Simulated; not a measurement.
# Rh4S8Se, PBE: a self-consistent calculation at fixed positions

Program: an electronic-structure code (development build), plane waves with its own PAW datasets. The cell is a crystal's, with a point defect. It was generated, and needn't be a real material.

## Input

Lengths are in Å, energies in eV and positions fractional. Keys for the starting density, mixing and convergence are left out.

```yaml
crystal:
  lattice:
    - [5.861148, -0.04979, -0.135368]
    - [-0.04979, 5.742121, -0.074713]
    - [-0.135368, -0.074713, 6.115344]
  atoms:
    - { symbol: Rh, position: [0.982243, 0.993888, 0.996074] }
    - { symbol: Rh, position: [0.51856, 0.984186, 0.494936] }
    - { symbol: Rh, position: [0.503887, 0.502619, 0.015363] }
    - { symbol: Rh, position: [0.990318, 0.497227, 0.491962] }
    - { symbol: S, position: [0.61809, 0.618489, 0.627028] }
    - { symbol: S, position: [0.877273, 0.369118, 0.105194] }
    - { symbol: S, position: [0.127534, 0.875714, 0.383016] }
    - { symbol: S, position: [0.388658, 0.140025, 0.872146] }
    - { symbol: S, position: [0.37228, 0.376516, 0.378792] }
    - { symbol: S, position: [0.139424, 0.628545, 0.874913] }
    - { symbol: S, position: [0.879979, 0.110695, 0.614602] }
    - { symbol: S, position: [0.622767, 0.872469, 0.112213] }
    - { symbol: Se, position: [0.825484, 0.671991, 0.045693] }
kpoints:
  mp_grid: { grid: [3, 3, 3], shift: [0.5, 0.5, 0.0] }
magnetization:
  spin_polarized: false
scf:
  occupations: { method: fermi_dirac }
  lower_state_search: "off"
hamiltonian:
  pseudopotentials: { kind: paw }
  xc: pbe
basis:
  ecutwfc: 420
```

## Result

- Free energy: -38286.2270 eV per cell, -2945.0944 eV per atom (its zero depends on the PAW datasets)
- Energy extrapolated to zero smearing: -38286.0889 eV per cell
- Valence electrons: 132
- k-points at the start of the run: 14
- Spin: not polarised

Electrons near each atom are the smooth valence density's integral over a sphere (radii in Å: Rh 1.40, S 1.32, Se 1.40). The spheres may overlap, only waves up to 11 Å⁻¹ are summed, and the values aren't ionic charges.

| Atom | Electrons |
|---|---|
| Rh 1 | 16.82 |
| Rh 2 | 16.35 |
| Rh 3 | 16.95 |
| Rh 4 | 16.27 |
| S 5 | 5.33 |
| S 6 | 6.26 |
| S 7 | 5.30 |
| S 8 | 5.29 |
| S 9 | 5.24 |
| S 10 | 5.59 |
| S 11 | 5.34 |
| S 12 | 6.66 |
| Se 13 | 18.03 |

Long-wave Fourier components of the smooth valence density, as its integral over the cell times exp(-iG·r), in electrons:

| h k l | d, Å | Re | Im |
|---|---|---|---|
| 0 0 1 | 6.109 | 13.8 | -5.41 |
| 1 0 0 | 5.856 | 5.79 | 16.7 |
| 0 1 0 | 5.740 | -6.76 | 14.3 |
| 1 0 -1 | 4.327 | 1.83 | 11.8 |
| 0 1 -1 | 4.238 | -9.35 | 6.91 |
| 1 -1 0 | 4.137 | 7.97 | -6.86 |
| 1 0 1 | 4.134 | 8.37 | 10.2 |
| 0 1 1 | 4.130 | -2.95 | 13.5 |
| 1 1 0 | 4.063 | -11.9 | 1.14 |
| 1 1 -1 | 3.464 | 27.4 | -1.86 |
| 1 -1 -1 | 3.447 | 46.5 | -8.34 |
| 1 -1 1 | 3.404 | 41.2 | -11.8 |
| 1 1 1 | 3.308 | 25.7 | 5.13 |
| 0 0 2 | 3.054 | 53.9 | -5.56 |

This state isn't known to be the ground state.
